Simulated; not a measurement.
# Rb2NbF6, a composed functional: a self-consistent calculation at fixed positions

Program: an electronic-structure code (development build), plane waves with its own PAW datasets. The cell is a known structure type with other elements put in, at an estimated volume. It was generated, and needn't be a real material.

## Input

Lengths are in Å, energies in eV and positions fractional. Keys for the starting density, mixing and convergence are left out.

```yaml
crystal:
  lattice:
    - [0.0, 4.28053573, 4.28053573]
    - [4.28053573, 0.0, 4.28053573]
    - [4.28053573, 4.28053573, 0.0]
  atoms:
    - { symbol: Rb, position: [0.25, 0.25, 0.25] }
    - { symbol: Rb, position: [0.75, 0.75, 0.75] }
    - { symbol: Nb, position: [0.0, 0.0, 0.0] }
    - { symbol: F, position: [0.795, 0.205, 0.205] }
    - { symbol: F, position: [0.205, 0.795, 0.205] }
    - { symbol: F, position: [0.205, 0.795, 0.795] }
    - { symbol: F, position: [0.795, 0.205, 0.795] }
    - { symbol: F, position: [0.205, 0.205, 0.795] }
    - { symbol: F, position: [0.795, 0.795, 0.205] }
kpoints:
  mp_grid: { grid: [4, 4, 4], shift: [0.0, 0.0, 0.0] }
magnetization:
  spin_polarized: false
scf:
  occupations: { method: gaussian, width: 0.0797 }
  lower_state_search: "off"
hamiltonian:
  pseudopotentials: { kind: paw }
  xc:
    exchange: { pbe: { weight: 1.0, kappa: 1.276, mu: 0.262 } }
    correlation: pbe
total_charge: 2
basis:
  ecutwfc: 420
```

## Result

- Free energy: -16081.8997 eV per cell, -1786.8777 eV per atom (its zero depends on the PAW datasets)
- Energy extrapolated to zero smearing: -16081.8556 eV per cell
- Valence electrons: 71
- k-points at the start of the run: 8
- Spin: not polarised

Electrons near each atom are the smooth valence density's integral over a sphere (radii in Å: Rb 1.40, Nb 1.40, F 0.96). The spheres may overlap, only waves up to 11 Å⁻¹ are summed, and the values aren't ionic charges.

| Atom | Electrons |
|---|---|
| Rb 1 | 7.42 |
| Rb 2 | 7.42 |
| Nb 3 | 14.62 |
| F 4 | 6.77 |
| F 5 | 6.77 |
| F 6 | 6.77 |
| F 7 | 6.77 |
| F 8 | 6.77 |
| F 9 | 6.77 |

Long-wave Fourier components of the smooth valence density, as its integral over the cell times exp(-iG·r), in electrons:

| h k l | d, Å | Re | Im |
|---|---|---|---|
| 0 0 1 | 4.943 | 20.1 | 0.00 |
| 0 1 0 | 4.943 | 20.1 | 0.00 |
| 1 0 0 | 4.943 | 20.1 | 0.00 |
| 1 1 1 | 4.943 | 20.1 | 0.00 |
| 0 1 1 | 4.280 | 11.4 | 0.00 |
| 1 0 1 | 4.280 | 11.4 | 0.00 |
| 1 1 0 | 4.280 | 11.4 | 0.00 |
| 0 1 -1 | 3.027 | 7.73 | 0.00 |
| 1 0 -1 | 3.027 | 7.73 | 0.00 |
| 1 1 2 | 3.027 | 7.73 | 0.00 |
| 1 2 1 | 3.027 | 7.73 | 0.00 |
| 1 -1 0 | 3.027 | 7.73 | 0.00 |
| 2 1 1 | 3.027 | 7.73 | 0.00 |
| 1 1 -1 | 2.581 | 3.71 | 0.00 |

This state isn't known to be the ground state.
